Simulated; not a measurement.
# PrH2, PBE: a self-consistent calculation at fixed positions

Program: an electronic-structure code (development build), plane waves with its own PAW datasets. The cell is a known structure type with other elements put in, at an estimated volume. It was generated, and needn't be a real material.

## Input

Lengths are in Å, energies in eV and positions fractional. Keys for the starting density, mixing and convergence are left out.

```yaml
crystal:
  lattice:
    - [0.0, 2.696396, 2.696396]
    - [2.696396, 0.0, 2.696396]
    - [2.696396, 2.696396, 0.0]
  atoms:
    - { symbol: Pr, position: [0.0, 0.0, 0.0] }
    - { symbol: H, position: [0.25, 0.25, 0.25] }
    - { symbol: H, position: [0.75, 0.75, 0.75] }
kpoints:
  mp_grid: { grid: [6, 6, 6], shift: [0.0, 0.0, 0.0] }
magnetization:
  spin_polarized: false
scf:
  occupations: { method: fermi_dirac, width: 0.1312 }
  lower_state_search: "off"
hamiltonian:
  pseudopotentials: { kind: paw }
  xc: pbe
basis:
  ecutwfc: 420
```

## Result

- Free energy: -6967.6334 eV per cell, -2322.5445 eV per atom (its zero depends on the PAW datasets)
- Energy extrapolated to zero smearing: -6967.3180 eV per cell
- Valence electrons: 15
- k-points at the start of the run: 16
- Spin: not polarised

Electrons near each atom are the smooth valence density's integral over a sphere (radii in Å: Pr 1.40, H 0.66). The spheres may overlap, only waves up to 11 Å⁻¹ are summed, and the values aren't ionic charges.

| Atom | Electrons |
|---|---|
| Pr 1 | 10.41 |
| H 2 | 0.69 |
| H 3 | 0.69 |

Long-wave Fourier components of the smooth valence density, as its integral over the cell times exp(-iG·r), in electrons:

| h k l | d, Å | Re | Im |
|---|---|---|---|
| 0 0 1 | 3.114 | 5.84 | 0.00 |
| 0 1 0 | 3.114 | 5.84 | 0.00 |
| 1 0 0 | 3.114 | 5.84 | 0.00 |
| 1 1 1 | 3.114 | 5.84 | 0.00 |
| 0 1 1 | 2.696 | 3.39 | 0.00 |
| 1 0 1 | 2.696 | 3.39 | 0.00 |
| 1 1 0 | 2.696 | 3.39 | 0.00 |
| 0 1 -1 | 1.907 | 3.00 | 0.00 |
| 1 0 -1 | 1.907 | 3.00 | 0.00 |
| 1 1 2 | 1.907 | 3.00 | 0.00 |
| 1 2 1 | 1.907 | 3.00 | 0.00 |
| 1 -1 0 | 1.907 | 3.00 | 0.00 |
| 2 1 1 | 1.907 | 3.00 | 0.00 |
| 0 1 2 | 1.626 | 1.01 | 0.00 |

This state isn't known to be the ground state.
